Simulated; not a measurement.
# Cr4Zr6, PBE: a self-consistent calculation at fixed positions

Program: an electronic-structure code (development build), plane waves with its own PAW datasets. The system is an isolated atom, molecule or cluster in a periodic box.

## Input

Lengths are in Å, energies in eV and positions fractional. Keys for the starting density, mixing and convergence are left out.

```yaml
crystal:
  lattice:
    - [14.358879, 0.0, 0.0]
    - [0.0, 14.358879, 0.0]
    - [0.0, 0.0, 14.358879]
  atoms:
    - { symbol: Cr, position: [0.5, 0.5, 0.5] }
    - { symbol: Zr, position: [0.607835245, 0.392164755, 0.392164755] }
    - { symbol: Zr, position: [0.392164755, 0.392164755, 0.607835245] }
    - { symbol: Zr, position: [0.392164755, 0.392164755, 0.392164755] }
    - { symbol: Cr, position: [0.5, 0.284329509, 0.5] }
    - { symbol: Cr, position: [0.5, 0.5, 0.715670491] }
    - { symbol: Zr, position: [0.392164755, 0.607835245, 0.607835245] }
    - { symbol: Zr, position: [0.607835245, 0.607835245, 0.392164755] }
    - { symbol: Zr, position: [0.607835245, 0.392164755, 0.607835245] }
    - { symbol: Cr, position: [0.5, 0.5, 0.284329509] }
kpoints:
  mp_grid: { grid: [1, 1, 1], shift: [0.0, 0.0, 0.0] }
magnetization:
  spin_polarized: false
scf:
  occupations: { method: methfessel_paxton, width: 0.1374 }
  lower_state_search: "off"
hamiltonian:
  pseudopotentials: { kind: paw }
  xc: pbe
basis:
  ecutwfc: 420
```

## Result

- Free energy: -38589.2517 eV per cell, -3858.9252 eV per atom (its zero depends on the PAW datasets)
- Energy extrapolated to zero smearing: -38589.2476 eV per cell
- Valence electrons: 128
- k-points at the start of the run: 1
- Spin: not polarised

Electrons near each atom are the smooth valence density's integral over a sphere (radii in Å: Cr 1.40, Zr 1.40). The spheres may overlap, only waves up to 11 Å⁻¹ are summed, and the values aren't ionic charges.

| Atom | Electrons |
|---|---|
| Cr 1 | 13.51 |
| Zr 2 | 10.12 |
| Zr 3 | 10.12 |
| Zr 4 | 10.10 |
| Cr 5 | 13.26 |
| Cr 6 | 13.13 |
| Zr 7 | 9.96 |
| Zr 8 | 9.96 |
| Zr 9 | 10.10 |
| Cr 10 | 13.13 |

Long-wave Fourier components of the smooth valence density, as its integral over the cell times exp(-iG·r), in electrons:

| h k l | d, Å | Re | Im |
|---|---|---|---|
| 0 0 1 | 14.359 | -87.4 | 0.00 |
| 0 1 0 | 14.359 | -98.2 | -27.9 |
| 1 0 0 | 14.359 | -109 | 0.00 |
| 0 1 1 | 10.153 | 62.9 | 24.1 |
| 0 1 -1 | 10.153 | 62.9 | 24.1 |
| 1 0 1 | 10.153 | 82.2 | 0.00 |
| 1 0 -1 | 10.153 | 64.8 | 0.00 |
| 1 1 0 | 10.153 | 84.0 | 24.2 |
| 1 -1 0 | 10.153 | 84.0 | -24.2 |
| 1 1 1 | 8.290 | -59.2 | -16.0 |
| 1 1 -1 | 8.290 | -45.9 | -26.3 |
| 1 -1 1 | 8.290 | -59.2 | 16.0 |
| 1 -1 -1 | 8.290 | -45.9 | 26.3 |
| 0 0 2 | 7.179 | 16.1 | 0.00 |

This state isn't known to be the ground state.
